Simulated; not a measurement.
# O4F4Sb4, a composed functional: a self-consistent calculation at fixed positions

Program: an electronic-structure code (development build), plane waves with its own PAW datasets. The cell is strained, with displaced atoms. It was generated, and needn't be a real material.

## Input

Lengths are in Å, energies in eV and positions fractional. Keys for the starting density, mixing and convergence are left out.

```yaml
crystal:
  lattice:
    - [9.012816, -0.034786, -0.047234]
    - [-0.01607, 4.085844, 0.016791]
    - [-0.029188, 0.02246, 5.445396]
  atoms:
    - { symbol: O, position: [0.055128, 0.751235, 0.089314] }
    - { symbol: O, position: [0.437507, 0.264982, 0.593783] }
    - { symbol: O, position: [0.559837, 0.743513, 0.402743] }
    - { symbol: O, position: [0.939664, 0.218386, 0.930117] }
    - { symbol: F, position: [0.255789, 0.224185, 0.037884] }
    - { symbol: F, position: [0.253863, 0.764233, 0.563729] }
    - { symbol: F, position: [0.753395, 0.253428, 0.457098] }
    - { symbol: F, position: [0.715351, 0.759857, 0.944498] }
    - { symbol: Sb, position: [0.056838, 0.247729, 0.2004] }
    - { symbol: Sb, position: [0.433783, 0.74991, 0.710231] }
    - { symbol: Sb, position: [0.57537, 0.229796, 0.290069] }
    - { symbol: Sb, position: [0.933634, 0.716049, 0.796014] }
kpoints:
  mp_grid: { grid: [2, 5, 4], shift: [0.0, 0.5, 0.5] }
magnetization:
  spin_polarized: false
scf:
  occupations: { method: fermi_dirac }
  lower_state_search: "off"
hamiltonian:
  pseudopotentials: { kind: paw }
  xc: { exchange: { pbe: 0.54, slater: 0.46 }, correlation: pbesol }
basis:
  ecutwfc: 420
```

## Result

- Free energy: -31028.3796 eV per cell, -2585.6983 eV per atom (its zero depends on the PAW datasets)
- Energy extrapolated to zero smearing: -31028.3796 eV per cell
- Valence electrons: 112
- k-points at the start of the run: 20
- Spin: not polarised

Electrons near each atom are the smooth valence density's integral over a sphere (radii in Å: O 0.95, F 0.96, Sb 1.40). The spheres may overlap, only waves up to 11 Å⁻¹ are summed, and the values aren't ionic charges.

| Atom | Electrons |
|---|---|
| O 1 | 5.78 |
| O 2 | 5.70 |
| O 3 | 5.73 |
| O 4 | 5.84 |
| F 5 | 6.67 |
| F 6 | 6.78 |
| F 7 | 6.76 |
| F 8 | 6.63 |
| Sb 9 | 13.64 |
| Sb 10 | 13.62 |
| Sb 11 | 13.47 |
| Sb 12 | 13.21 |

Long-wave Fourier components of the smooth valence density, as its integral over the cell times exp(-iG·r), in electrons:

| h k l | d, Å | Re | Im |
|---|---|---|---|
| 1 0 0 | 9.012 | -1.19 | 1.38 |
| 0 0 1 | 5.445 | 1.91 | 0.88 |
| 1 0 -1 | 4.682 | 24.4 | 1.16 |
| 1 0 1 | 4.639 | 28.8 | -1.78 |
| 2 0 0 | 4.506 | 21.3 | -1.13 |
| 0 1 0 | 4.086 | 1.40 | -0.02 |
| 1 -1 0 | 3.732 | -2.58 | 0.91 |
| 1 1 0 | 3.710 | -0.47 | -3.20 |
| 2 0 -1 | 3.490 | 35.7 | -0.18 |
| 2 0 1 | 3.454 | -31.4 | -3.55 |
| 0 1 1 | 3.281 | -31.5 | -3.02 |
| 0 1 -1 | 3.255 | 34.3 | 2.51 |
| 1 -1 -1 | 3.095 | 17.8 | 0.46 |
| 1 1 1 | 3.071 | -18.3 | -2.38 |

This state isn't known to be the ground state.
